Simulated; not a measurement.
# TaF3, r2SCAN: a self-consistent calculation at fixed positions

Program: an electronic-structure code (development build), plane waves with its own PAW datasets. The cell is disordered. It was generated, and needn't be a real material.

## Input

Lengths are in Å, energies in eV and positions fractional. Keys for the starting density, mixing and convergence are left out.

```yaml
crystal:
  lattice:
    - [4.095912, 0.019356, -0.21299]
    - [-0.085441, 4.548345, -0.32036]
    - [-0.501677, 0.828808, 3.38292]
  atoms:
    - { symbol: Ta, position: [0.326656, 0.984352, 0.283533] }
    - { symbol: F, position: [0.768046, 0.725256, 0.937798] }
    - { symbol: F, position: [0.884966, 0.243126, 0.629321] }
    - { symbol: F, position: [0.15691, 0.539356, 0.848841] }
kpoints:
  mp_grid: { grid: [5, 4, 5], shift: [0.0, 0.0, 0.5] }
magnetization:
  spin_polarized: false
scf:
  occupations: { method: fermi_dirac, width: 0.0193 }
  lower_state_search: "off"
hamiltonian:
  pseudopotentials: { kind: paw }
  xc: r2scan
basis:
  ecutwfc: 500
```

## Result

- Free energy: -12366.3889 eV per cell, -3091.5972 eV per atom (its zero depends on the PAW datasets)
- Energy extrapolated to zero smearing: -12366.3847 eV per cell
- Valence electrons: 34
- k-points at the start of the run: 51
- Spin: not polarised

Electrons near each atom are the smooth valence density's integral over a sphere (radii in Å: Ta 1.40, F 0.96). The spheres may overlap, only waves up to 11 Å⁻¹ are summed, and the values aren't ionic charges.

| Atom | Electrons |
|---|---|
| Ta 1 | 10.23 |
| F 2 | 6.60 |
| F 3 | 6.60 |
| F 4 | 6.61 |

Long-wave Fourier components of the smooth valence density, as its integral over the cell times exp(-iG·r), in electrons:

| h k l | d, Å | Re | Im |
|---|---|---|---|
| 0 1 0 | 4.493 | 2.01 | 2.37 |
| 1 0 0 | 4.025 | 4.81 | -2.22 |
| 0 0 1 | 3.403 | 3.32 | 4.28 |
| 1 1 0 | 3.033 | -5.92 | -5.09 |
| 0 1 1 | 2.968 | -3.88 | -0.99 |
| 1 -1 0 | 2.964 | -5.68 | 1.12 |
| 1 0 -1 | 2.887 | 6.11 | -7.18 |
| 1 -1 -1 | 2.585 | 14.4 | -0.38 |
| 0 1 -1 | 2.513 | -5.90 | 17.3 |
| 1 0 1 | 2.383 | -4.98 | 7.67 |
| 1 1 -1 | 2.298 | -1.71 | 4.41 |
| 0 2 0 | 2.246 | -0.21 | -2.98 |
| 1 1 1 | 2.232 | -11.7 | 6.29 |
| 0 2 1 | 2.042 | 3.53 | -7.17 |

This state isn't known to be the ground state.
